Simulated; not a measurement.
# SrN2C, PBEsol: a self-consistent calculation at fixed positions

Program: an electronic-structure code (development build), plane waves with its own PAW datasets. The cell is a slab in vacuum. It was generated, and needn't be a real material.

## Input

Lengths are in Å, energies in eV and positions fractional. Keys for the starting density, mixing and convergence are left out.

```yaml
crystal:
  lattice:
    - [5.548941, 0.0, 0.0]
    - [1.434647, -3.710785, 0.0]
    - [0.0, 0.0, 14.319938]
  atoms:
    - { symbol: Sr, position: [0.375636, 0.165557, 0.193333] }
    - { symbol: "N", position: [0.19439, 0.739158, 0.08972] }
    - { symbol: "N", position: [0.738205, 0.949774, 0.068231] }
    - { symbol: C, position: [0.954109, 0.857422, 0.077902] }
kpoints:
  mp_grid: { grid: [4, 5, 1], shift: [0.5, 0.0, 0.0] }
magnetization:
  spin_polarized: false
scf:
  occupations: { method: fermi_dirac }
  lower_state_search: "off"
hamiltonian:
  pseudopotentials: { kind: paw }
  xc: pbesol
basis:
  ecutwfc: 420
```

## Result

- Free energy: -4495.1608 eV per cell, -1123.7902 eV per atom (its zero depends on the PAW datasets)
- Energy extrapolated to zero smearing: -4495.1193 eV per cell
- Valence electrons: 24
- k-points at the start of the run: 10
- Spin: not polarised

Electrons near each atom are the smooth valence density's integral over a sphere (radii in Å: Sr 1.40, N 1.02, C 1.06). The spheres may overlap, only waves up to 11 Å⁻¹ are summed, and the values aren't ionic charges.

| Atom | Electrons |
|---|---|
| Sr 1 | 8.00 |
| N 2 | 5.16 |
| N 3 | 5.43 |
| C 4 | 5.54 |

Long-wave Fourier components of the smooth valence density, as the integral over the cell of the density times exp(-iG·r), in electrons:

| h k l | d, Å | Re | Im |
|---|---|---|---|
| 0 0 1 | 14.320 | 15.7 | -15.3 |
| 0 0 2 | 7.160 | 1.13 | -16.4 |
| 1 0 0 | 5.176 | -0.99 | -3.96 |
| 1 0 1 | 4.867 | -2.91 | 2.09 |
| 1 0 -1 | 4.867 | 6.33 | -3.04 |
| 0 0 3 | 4.773 | -5.11 | -8.49 |
| 1 0 2 | 4.194 | 2.48 | 4.59 |
| 1 0 -2 | 4.194 | 7.89 | 5.26 |
| 1 1 0 | 3.716 | -2.37 | 9.21 |
| 0 1 0 | 3.711 | 8.06 | 2.40 |
| 1 1 1 | 3.597 | 5.49 | 10.5 |
| 1 1 -1 | 3.597 | -4.22 | 3.96 |
| 0 1 1 | 3.592 | 4.66 | -0.34 |
| 0 1 -1 | 3.592 | 6.42 | 9.31 |

This state isn't known to be the ground state.
